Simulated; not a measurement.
# Fe2Cd6, r2SCAN: a self-consistent calculation at fixed positions

Program: an electronic-structure code (development build), plane waves with its own PAW datasets. The cell is a known structure type with other elements put in, then strained and with its atoms displaced. It was generated, and needn't be a real material.

## Input

Lengths are in Å, energies in eV and positions fractional. Keys for the starting density, mixing and convergence are left out.

```yaml
crystal:
  lattice:
    - [6.206205, -0.068804, 0.11793]
    - [-3.162689, 5.378182, -0.119189]
    - [0.095444, -0.05628, 4.926675]
  atoms:
    - { symbol: Fe, position: [0.292459, 0.642148, 0.194485] }
    - { symbol: Fe, position: [0.687179, 0.395538, 0.783122] }
    - { symbol: Cd, position: [0.850833, 0.635449, 0.26071] }
    - { symbol: Cd, position: [0.147329, 0.877392, 0.72926] }
    - { symbol: Cd, position: [0.253103, 0.138742, 0.239632] }
    - { symbol: Cd, position: [0.189951, 0.362043, 0.727338] }
    - { symbol: Cd, position: [0.82921, 0.16116, 0.273881] }
    - { symbol: Cd, position: [0.630583, 0.857711, 0.698768] }
kpoints:
  mp_grid: { grid: [4, 4, 4], shift: [0.5, 0.5, 0.5] }
magnetization:
  spin_polarized: false
scf:
  occupations: { method: fermi_dirac }
  lower_state_search: "off"
hamiltonian:
  pseudopotentials: { kind: paw }
  xc: r2scan
basis:
  ecutwfc: 500
```

## Result

- Free energy: -58574.2932 eV per cell, -7321.7867 eV per atom (its zero depends on the PAW datasets)
- Energy extrapolated to zero smearing: -58574.1000 eV per cell
- Valence electrons: 152
- k-points at the start of the run: 32
- Spin: not polarised

Electrons near each atom are the smooth valence density's integral over a sphere (radii in Å: Fe 1.40, Cd 1.40). The spheres may overlap, only waves up to 11 Å⁻¹ are summed, and the values aren't ionic charges.

| Atom | Electrons |
|---|---|
| Fe 1 | 15.18 |
| Fe 2 | 15.15 |
| Cd 3 | 18.82 |
| Cd 4 | 18.78 |
| Cd 5 | 18.80 |
| Cd 6 | 18.79 |
| Cd 7 | 18.79 |
| Cd 8 | 18.74 |

Long-wave Fourier components of the smooth valence density, as its integral over the cell times exp(-iG·r), in electrons:

| h k l | d, Å | Re | Im |
|---|---|---|---|
| 1 -1 0 | 5.415 | 4.71 | -0.21 |
| 0 1 0 | 5.342 | 0.74 | -0.14 |
| 1 0 0 | 5.314 | 14.0 | -6.00 |
| 0 0 1 | 4.923 | -4.87 | -0.38 |
| 1 -1 1 | 3.726 | -5.68 | -1.59 |
| 0 1 -1 | 3.661 | -1.44 | -1.29 |
| 1 0 1 | 3.651 | 0.14 | -18.1 |
| 0 1 1 | 3.581 | -13.9 | -1.24 |
| 1 0 -1 | 3.573 | -5.17 | 7.09 |
| 1 -1 -1 | 3.565 | -0.50 | -8.96 |
| 1 -2 0 | 3.117 | -3.76 | 11.3 |
| 2 -1 0 | 3.101 | 2.45 | -26.6 |
| 1 1 0 | 3.060 | -3.10 | -8.80 |
| 2 -2 0 | 2.707 | -59.8 | -16.2 |

This state isn't known to be the ground state.
